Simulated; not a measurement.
# SmCe, PBE: a self-consistent calculation at fixed positions

Program: an electronic-structure code (development build), plane waves with its own PAW datasets. The cell is a known structure type with other elements put in, at an estimated volume. It was generated, and needn't be a real material.

## Input

Lengths are in Å, energies in eV and positions fractional. Keys for the starting density, mixing and convergence are left out.

```yaml
crystal:
  lattice:
    - [0.0, 3.203731, 3.203731]
    - [3.203731, 0.0, 3.203731]
    - [3.203731, 3.203731, 0.0]
  atoms:
    - { symbol: Sm, position: [0.0, 0.0, 0.0] }
    - { symbol: Ce, position: [0.5, 0.5, 0.5] }
kpoints:
  mp_grid: { grid: [5, 5, 5], shift: [0.0, 0.0, 0.0] }
magnetization:
  spin_polarized: false
scf:
  occupations: { method: gaussian, width: 0.1702 }
  lower_state_search: "off"
hamiltonian:
  pseudopotentials: { kind: paw }
  xc: pbe
basis:
  ecutwfc: 420
```

## Result

- Free energy: -14814.5319 eV per cell, -7407.2659 eV per atom (its zero depends on the PAW datasets)
- Energy extrapolated to zero smearing: -14814.3412 eV per cell
- Valence electrons: 28
- k-points at the start of the run: 10
- Spin: not polarised

Electrons near each atom are the smooth valence density's integral over a sphere (radii in Å: Sm 1.40, Ce 1.40). The spheres may overlap, only waves up to 11 Å⁻¹ are summed, and the values aren't ionic charges.

| Atom | Electrons |
|---|---|
| Sm 1 | 13.86 |
| Ce 2 | 9.48 |

Long-wave Fourier components of the smooth valence density, as its integral over the cell times exp(-iG·r), in electrons:

| h k l | d, Å | Re | Im |
|---|---|---|---|
| 0 0 1 | 3.699 | 4.18 | 0.00 |
| 0 1 0 | 3.699 | 4.18 | 0.00 |
| 1 0 0 | 3.699 | 4.18 | 0.00 |
| 1 1 1 | 3.699 | 4.18 | 0.00 |
| 0 1 1 | 3.204 | 14.1 | 0.00 |
| 1 0 1 | 3.204 | 14.1 | 0.00 |
| 1 1 0 | 3.204 | 14.1 | 0.00 |
| 0 1 -1 | 2.265 | 8.69 | 0.00 |
| 1 0 -1 | 2.265 | 8.69 | 0.00 |
| 1 1 2 | 2.265 | 8.69 | 0.00 |
| 1 2 1 | 2.265 | 8.69 | 0.00 |
| 1 -1 0 | 2.265 | 8.69 | 0.00 |
| 2 1 1 | 2.265 | 8.69 | 0.00 |
| 0 1 2 | 1.932 | 3.51 | 0.00 |

This state isn't known to be the ground state.
